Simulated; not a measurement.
# CsPt4AsP2, r2SCAN: a self-consistent calculation at fixed positions

Program: an electronic-structure code (development build), plane waves with its own PAW datasets. The cell is a crystal's, with a point defect. It was generated, and needn't be a real material.

## Input

Lengths are in Å, energies in eV and positions fractional. Keys for the starting density, mixing and convergence are left out.

```yaml
crystal:
  lattice:
    - [4.134002, 0.057239, 0.047027]
    - [0.057239, 4.085308, -0.012248]
    - [0.118961, -0.030982, 10.454886]
  atoms:
    - { symbol: Cs, position: [0.99086, 0.006774, 0.498101] }
    - { symbol: Pt, position: [0.998328, 0.496937, 0.155785] }
    - { symbol: Pt, position: [0.497461, 0.003748, 0.154485] }
    - { symbol: Pt, position: [0.008189, 0.496167, 0.845094] }
    - { symbol: Pt, position: [0.496899, 0.004447, 0.842235] }
    - { symbol: As, position: [0.496991, 0.506108, 0.281471] }
    - { symbol: P, position: [0.49115, 0.496864, 0.716551] }
    - { symbol: P, position: [0.999449, 0.004479, 0.001171] }
kpoints:
  mp_grid: { grid: [4, 5, 2], shift: [0.0, 0.5, 0.0] }
magnetization:
  spin_polarized: false
scf:
  occupations: { method: fermi_dirac }
  lower_state_search: "off"
hamiltonian:
  pseudopotentials: { kind: paw }
  xc: r2scan
basis:
  ecutwfc: 500
```

## Result

- Free energy: -62219.2829 eV per cell, -7777.4104 eV per atom (its zero depends on the PAW datasets)
- Energy extrapolated to zero smearing: -62219.2098 eV per cell
- Valence electrons: 106
- k-points at the start of the run: 22
- Spin: not polarised

Electrons near each atom are the smooth valence density's integral over a sphere (radii in Å: Cs 1.40, Pt 1.40, As 1.40, P 1.39). The spheres may overlap, only waves up to 11 Å⁻¹ are summed, and the values aren't ionic charges.

| Atom | Electrons |
|---|---|
| Cs 1 | 6.70 |
| Pt 2 | 17.08 |
| Pt 3 | 17.09 |
| Pt 4 | 17.01 |
| Pt 5 | 17.02 |
| As 6 | 14.42 |
| P 7 | 4.69 |
| P 8 | 4.57 |

Long-wave Fourier components of the smooth valence density, as its integral over the cell times exp(-iG·r), in electrons:

| h k l | d, Å | Re | Im |
|---|---|---|---|
| 0 0 1 | 10.453 | 31.1 | -9.62 |
| 0 0 2 | 5.226 | -28.5 | 3.41 |
| 1 0 0 | 4.132 | -7.14 | -1.15 |
| 0 1 0 | 4.084 | -7.12 | -1.18 |
| 1 0 1 | 3.873 | 1.79 | 7.69 |
| 1 0 -1 | 3.813 | 0.51 | -9.15 |
| 0 1 -1 | 3.812 | 0.36 | -9.45 |
| 0 1 1 | 3.796 | 1.53 | 8.14 |
| 0 0 3 | 3.484 | -41.9 | 6.53 |
| 1 0 2 | 3.278 | 18.0 | -2.14 |
| 0 1 -2 | 3.228 | 16.6 | 3.29 |
| 0 1 2 | 3.208 | 16.3 | -3.51 |
| 1 0 -2 | 3.206 | 16.1 | 3.76 |
| 1 1 0 | 2.946 | -26.6 | 0.09 |

This state isn't known to be the ground state.
